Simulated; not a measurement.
# Mg2Ti2O6, PBE +U: a self-consistent calculation at fixed positions

Program: an electronic-structure code (development build), plane waves with its own PAW datasets. The cell matches entry 9011261 of the Crystallography Open Database, at 1.046 times its volume per atom.

## Input

Lengths are in Å, energies in eV and positions fractional. Keys for the starting density, mixing and convergence are left out.

```yaml
crystal:
  lattice:
    - [2.56574757, 1.48133577, 4.70338496]
    - [-2.56574757, 1.48133577, 4.70338496]
    - [0.0, -2.96267153, 4.70338496]
  atoms:
    - { symbol: Mg, position: [0.3557, 0.3557, 0.3557], spin: 0.0 }
    - { symbol: Mg, position: [0.6443, 0.6443, 0.6443], spin: 0.0 }
    - { symbol: Ti, position: [0.1451, 0.1451, 0.1451], spin: 1.0 }
    - { symbol: Ti, position: [0.8549, 0.8549, 0.8549], spin: 1.0 }
    - { symbol: O, position: [0.56226, 0.9519, 0.22489], spin: 0.0 }
    - { symbol: O, position: [0.22489, 0.56226, 0.9519], spin: 0.0 }
    - { symbol: O, position: [0.9519, 0.22489, 0.56226], spin: 0.0 }
    - { symbol: O, position: [0.43774, 0.0481, 0.77511], spin: 0.0 }
    - { symbol: O, position: [0.77511, 0.43774, 0.0481], spin: 0.0 }
    - { symbol: O, position: [0.0481, 0.77511, 0.43774], spin: 0.0 }
kpoints:
  mp_grid: { grid: [4, 4, 4], shift: [0.5, 0.5, 0.5] }
magnetization:
  spin_polarized: true
scf:
  occupations: { method: fermi_dirac }
  lower_state_search: "off"
hamiltonian:
  pseudopotentials: { kind: paw }
  xc: pbe
  hubbard:
    projectors: all-electron-ortho-atomic
    sites:
      - { species: Ti, l: d, u_eff: 1.07 }
      - { species: O, l: p, u_eff: 3.65 }
total_charge: -2
basis:
  ecutwfc: 420
```

## Result

- Free energy: -12234.9847 eV per cell, -1223.4985 eV per atom (its zero depends on the PAW datasets)
- Energy extrapolated to zero smearing: -12234.9692 eV per cell
- Valence electrons: 82
- k-points at the start of the run: 12
- Spin: collinear
- Total spin moment of the cell: about 2.0 μB

Electrons near each atom are the smooth valence density's integral over a sphere (radii in Å: Mg 1.40, Ti 1.40, O 0.95). The spheres may overlap, only waves up to 11 Å⁻¹ are summed, and the values aren't ionic charges. The spin moments are the program's own, from other spheres that don't overlap.

| Atom | Electrons | Spin moment, μB |
|---|---|---|
| Mg 1 | 9.57 | 0.00 |
| Mg 2 | 9.57 | 0.00 |
| Ti 3 | 12.09 | 0.64 |
| Ti 4 | 12.09 | 0.64 |
| O 5 | 5.89 | 0.01 |
| O 6 | 5.89 | 0.01 |
| O 7 | 5.89 | 0.01 |
| O 8 | 5.89 | 0.01 |
| O 9 | 5.89 | 0.01 |
| O 10 | 5.89 | 0.01 |

Long-wave Fourier components of the smooth valence density, as its integral over the cell times exp(-iG·r), in electrons:

| h k l | d, Å | Re | Im |
|---|---|---|---|
| 1 1 1 | 4.703 | -4.25 | 0.00 |
| 0 0 1 | 4.239 | 3.11 | 0.00 |
| 0 1 0 | 4.239 | 3.11 | 0.00 |
| 1 0 0 | 4.239 | 3.11 | 0.00 |
| 1 1 0 | 3.760 | -11.2 | 0.00 |
| 0 1 1 | 3.760 | -11.2 | 0.00 |
| 1 0 1 | 3.760 | -11.2 | 0.00 |
| 1 2 1 | 2.763 | -21.3 | 0.00 |
| 2 1 1 | 2.763 | -21.3 | 0.00 |
| 1 1 2 | 2.763 | -21.3 | 0.00 |
| 0 1 -1 | 2.566 | 14.3 | 0.00 |
| 1 0 -1 | 2.566 | 14.3 | 0.00 |
| 1 -1 0 | 2.566 | 14.3 | 0.00 |
| 2 2 1 | 2.382 | -0.63 | 0.00 |

This state isn't known to be the ground state.
